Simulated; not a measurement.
# F10Li4Ni2, RPBE: a self-consistent calculation at fixed positions

Program: an electronic-structure code (development build), plane waves with its own PAW datasets. The cell is a known structure type with other elements put in, at an estimated volume. It was generated, and needn't be a real material.

## Input

Lengths are in Å, energies in eV and positions fractional. Keys for the starting density, mixing and convergence are left out.

```yaml
crystal:
  lattice:
    - [0.0, 4.95354179, 0.0]
    - [5.01360901, -2.47677039, 0.0]
    - [2.80098355, 0.0, -6.86702204]
  atoms:
    - { symbol: F, position: [0.2098, 0.0, 0.75] }
    - { symbol: F, position: [0.7902, 0.0, 0.25] }
    - { symbol: F, position: [0.0256, 0.3544, 0.8544] }
    - { symbol: F, position: [0.6712, 0.6456, 0.6456] }
    - { symbol: F, position: [0.9744, 0.6456, 0.1456] }
    - { symbol: F, position: [0.3288, 0.3544, 0.3544] }
    - { symbol: Li, position: [0.6477, 0.277, 0.7507] }
    - { symbol: Li, position: [0.3707, 0.723, 0.7493] }
    - { symbol: Li, position: [0.3523, 0.723, 0.2493] }
    - { symbol: Li, position: [0.6293, 0.277, 0.2507] }
    - { symbol: Ni, position: [0.0, 0.0, 0.0] }
    - { symbol: Ni, position: [0.0, 0.0, 0.5] }
    - { symbol: F, position: [0.3941, 0.1732, 0.0442] }
    - { symbol: F, position: [0.2209, 0.8268, 0.4558] }
    - { symbol: F, position: [0.6059, 0.8268, 0.9558] }
    - { symbol: F, position: [0.7791, 0.1732, 0.5442] }
  symmetry: { detect: false, time_reversal: true }
kpoints:
  mp_grid: { grid: [4, 4, 3], shift: [0.0, 0.0, 0.5] }
magnetization:
  spin_polarized: true
scf:
  occupations: { method: gaussian, width: 0.2815 }
  lower_state_search: "off"
hamiltonian:
  pseudopotentials: { kind: paw }
  xc: rpbe
basis:
  ecutwfc: 420
```

## Result

- Free energy: -20624.6364 eV per cell, -1289.0398 eV per atom (its zero depends on the PAW datasets)
- Energy extrapolated to zero smearing: -20624.6317 eV per cell
- Valence electrons: 118
- k-points at the start of the run: 26
- Spin: collinear
- Total spin moment of the cell: about 0.0 μB

Electrons near each atom are the smooth valence density's integral over a sphere (radii in Å: F 0.96, Li 1.40, Ni 1.38). The spheres may overlap, only waves up to 11 Å⁻¹ are summed, and the values aren't ionic charges. The spin moments are the program's own, from other spheres that don't overlap.

| Atom | Electrons | Spin moment, μB |
|---|---|---|
| F 1 | 6.70 | 0.00 |
| F 2 | 6.70 | 0.00 |
| F 3 | 6.73 | 0.00 |
| F 4 | 6.73 | 0.00 |
| F 5 | 6.73 | 0.00 |
| F 6 | 6.73 | 0.00 |
| Li 7 | 3.41 | 0.00 |
| Li 8 | 3.41 | 0.00 |
| Li 9 | 3.41 | 0.00 |
| Li 10 | 3.41 | 0.00 |
| Ni 11 | 18.31 | -0.77 |
| Ni 12 | 18.31 | 0.77 |
| F 13 | 6.71 | 0.01 |
| F 14 | 6.71 | -0.01 |
| F 15 | 6.71 | 0.01 |
| F 16 | 6.71 | -0.01 |

Long-wave Fourier components of the smooth valence density, as its integral over the cell times exp(-iG·r), in electrons:

| h k l | d, Å | Re | Im |
|---|---|---|---|
| 0 1 0 | 4.642 | 38.4 | 0.00 |
| 1 0 0 | 4.370 | 26.8 | 0.00 |
| 1 -1 0 | 4.370 | 26.8 | 0.00 |
| 1 0 1 | 4.025 | -1.31 | 0.00 |
| 1 -1 -1 | 4.025 | 1.31 | 0.00 |
| 0 1 2 | 3.454 | 37.7 | 0.00 |
| 0 0 2 | 3.433 | 22.5 | 0.00 |
| 1 0 -1 | 3.422 | 0.34 | 0.00 |
| 1 -1 1 | 3.422 | -0.34 | 0.00 |
| 1 -1 -2 | 2.969 | 34.4 | 0.00 |
| 1 0 2 | 2.969 | 34.4 | 0.00 |
| 1 1 1 | 2.765 | 3.30 | 0.00 |
| 1 -2 -1 | 2.765 | -3.30 | 0.00 |
| 1 1 0 | 2.625 | 22.2 | 0.00 |

This state isn't known to be the ground state.
